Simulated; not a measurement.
# Tl4Br8, a composed functional: a self-consistent calculation at fixed positions

Program: an electronic-structure code (development build), plane waves with its own PAW datasets. The cell is a known structure type with other elements put in, at an estimated volume. It was generated, and needn't be a real material.

## Input

Lengths are in Å, energies in eV and positions fractional. Keys for the starting density, mixing and convergence are left out.

```yaml
crystal:
  lattice:
    - [7.983124, 0.0, 0.0]
    - [0.0, 4.798099, 0.0]
    - [0.0, 0.0, 9.55791]
  atoms:
    - { symbol: Tl, position: [0.2495, 0.25, 0.117] }
    - { symbol: Tl, position: [0.2505, 0.75, 0.617] }
    - { symbol: Tl, position: [0.7495, 0.25, 0.383] }
    - { symbol: Tl, position: [0.7505, 0.75, 0.883] }
    - { symbol: Br, position: [0.1443, 0.25, 0.4293] }
    - { symbol: Br, position: [0.3557, 0.75, 0.9293] }
    - { symbol: Br, position: [0.6443, 0.25, 0.0707] }
    - { symbol: Br, position: [0.8557, 0.75, 0.5707] }
    - { symbol: Br, position: [0.0295, 0.25, 0.8291] }
    - { symbol: Br, position: [0.4705, 0.75, 0.3291] }
    - { symbol: Br, position: [0.5295, 0.25, 0.6709] }
    - { symbol: Br, position: [0.9705, 0.75, 0.1709] }
kpoints:
  mp_grid: { grid: [3, 4, 2], shift: [0.0, 0.0, 0.0] }
magnetization:
  spin_polarized: false
scf:
  occupations: { method: gaussian, width: 0.0188 }
  lower_state_search: "off"
hamiltonian:
  pseudopotentials: { kind: paw }
  xc: { exchange: { rpbe: 0.64, b88: 0.36 }, correlation: pbesol }
basis:
  ecutwfc: 420
```

## Result

- Free energy: -68330.6736 eV per cell, -5694.2228 eV per atom (its zero depends on the PAW datasets)
- Energy extrapolated to zero smearing: -68330.6708 eV per cell
- Valence electrons: 108
- k-points at the start of the run: 12
- Spin: not polarised

Electrons near each atom are the smooth valence density's integral over a sphere (radii in Å: Tl 1.40, Br 1.40). The spheres may overlap, only waves up to 11 Å⁻¹ are summed, and the values aren't ionic charges.

| Atom | Electrons |
|---|---|
| Tl 1 | 11.06 |
| Tl 2 | 11.06 |
| Tl 3 | 11.06 |
| Tl 4 | 11.06 |
| Br 5 | 5.97 |
| Br 6 | 5.97 |
| Br 7 | 5.97 |
| Br 8 | 5.97 |
| Br 9 | 5.98 |
| Br 10 | 5.98 |
| Br 11 | 5.98 |
| Br 12 | 5.98 |

Long-wave Fourier components of the smooth valence density, as its integral over the cell times exp(-iG·r), in electrons:

| h k l | d, Å | Re | Im |
|---|---|---|---|
| 1 0 1 | 6.127 | -1.78 | 0.00 |
| 1 0 -1 | 6.127 | -1.78 | 0.00 |
| 0 0 2 | 4.779 | 5.51 | 0.00 |
| 0 1 1 | 4.288 | -16.2 | 0.00 |
| 0 1 -1 | 4.288 | 16.2 | 0.00 |
| 1 0 2 | 4.100 | -22.1 | 0.00 |
| 1 0 -2 | 4.100 | 22.1 | 0.00 |
| 2 0 0 | 3.992 | -23.1 | 0.00 |
| 1 1 1 | 3.778 | -15.0 | 0.00 |
| 1 1 -1 | 3.778 | -15.0 | 0.00 |
| 1 -1 1 | 3.778 | 15.0 | 0.00 |
| 1 -1 -1 | 3.778 | 15.0 | 0.00 |
| 2 0 1 | 3.683 | -1.66 | 0.00 |
| 2 0 -1 | 3.683 | 1.66 | 0.00 |

This state isn't known to be the ground state.
